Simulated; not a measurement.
# S6In6Si2, a composed functional: a self-consistent calculation at fixed positions

Program: an electronic-structure code (development build), plane waves with its own PAW datasets. The cell is a known structure type with other elements put in, at an estimated volume. It was generated, and needn't be a real material.

## Input

Lengths are in Å, energies in eV and positions fractional. Keys for the starting density, mixing and convergence are left out.

```yaml
crystal:
  lattice:
    - [5.370451, 0.0, 0.0]
    - [0.0, 9.567965, 0.0]
    - [-0.933318, 0.0, 6.533285]
  atoms:
    - { symbol: S, position: [0.6772, 0.25, 0.4384] }
    - { symbol: S, position: [0.3228, 0.75, 0.5616] }
    - { symbol: In, position: [0.7298, 0.5553, 0.329] }
    - { symbol: In, position: [0.2702, 0.0553, 0.671] }
    - { symbol: In, position: [0.2702, 0.4447, 0.671] }
    - { symbol: In, position: [0.7298, 0.9447, 0.329] }
    - { symbol: Si, position: [0.396, 0.25, 0.254] }
    - { symbol: Si, position: [0.604, 0.75, 0.746] }
    - { symbol: S, position: [0.2461, 0.0858, 0.1722] }
    - { symbol: S, position: [0.7539, 0.5858, 0.8278] }
    - { symbol: S, position: [0.7539, 0.9142, 0.8278] }
    - { symbol: S, position: [0.2461, 0.4142, 0.1722] }
    - { symbol: In, position: [0.8232, 0.25, 0.9746] }
    - { symbol: In, position: [0.1768, 0.75, 0.0254] }
kpoints:
  mp_grid: { grid: [4, 2, 3], shift: [0.0, 0.5, 0.0] }
magnetization:
  spin_polarized: false
scf:
  occupations: { method: methfessel_paxton, width: 0.1373 }
  lower_state_search: "off"
hamiltonian:
  pseudopotentials: { kind: paw }
  xc:
    exchange: { pbe: { weight: 1.0, kappa: 1.034, mu: 0.2616 } }
    correlation: { pbe: { weight: 1.0, beta: 0.0454 } }
basis:
  ecutwfc: 420
```

## Result

- Free energy: -40659.0504 eV per cell, -2904.2179 eV per atom (its zero depends on the PAW datasets)
- Energy extrapolated to zero smearing: -40659.0478 eV per cell
- Valence electrons: 122
- k-points at the start of the run: 7
- Spin: not polarised

Electrons near each atom are the smooth valence density's integral over a sphere (radii in Å: S 1.32, In 1.40, Si 1.40). The spheres may overlap, only waves up to 11 Å⁻¹ are summed, and the values aren't ionic charges.

| Atom | Electrons |
|---|---|
| S 1 | 5.71 |
| S 2 | 5.71 |
| In 3 | 11.30 |
| In 4 | 11.30 |
| In 5 | 11.30 |
| In 6 | 11.30 |
| Si 7 | 5.64 |
| Si 8 | 5.64 |
| S 9 | 5.71 |
| S 10 | 5.71 |
| S 11 | 5.71 |
| S 12 | 5.71 |
| In 13 | 11.33 |
| In 14 | 11.33 |

Long-wave Fourier components of the smooth valence density, as its integral over the cell times exp(-iG·r), in electrons:

| h k l | d, Å | Re | Im |
|---|---|---|---|
| 0 0 1 | 6.533 | 0.76 | 0.00 |
| 0 1 1 | 5.395 | -1.21 | 0.00 |
| 0 1 -1 | 5.395 | 1.21 | 0.00 |
| 1 0 0 | 5.316 | -3.85 | 0.00 |
| 0 2 0 | 4.784 | 5.42 | 0.00 |
| 1 1 0 | 4.647 | 0.42 | 0.00 |
| 1 -1 0 | 4.647 | -0.42 | 0.00 |
| 1 0 -1 | 4.443 | -2.16 | 0.00 |
| 1 1 -1 | 4.029 | 8.08 | 0.00 |
| 1 -1 -1 | 4.029 | -8.08 | 0.00 |
| 1 0 1 | 3.865 | 29.6 | 0.00 |
| 0 2 1 | 3.860 | -21.0 | 0.00 |
| 0 2 -1 | 3.860 | -21.0 | 0.00 |
| 1 1 1 | 3.583 | 15.4 | 0.00 |

This state isn't known to be the ground state.
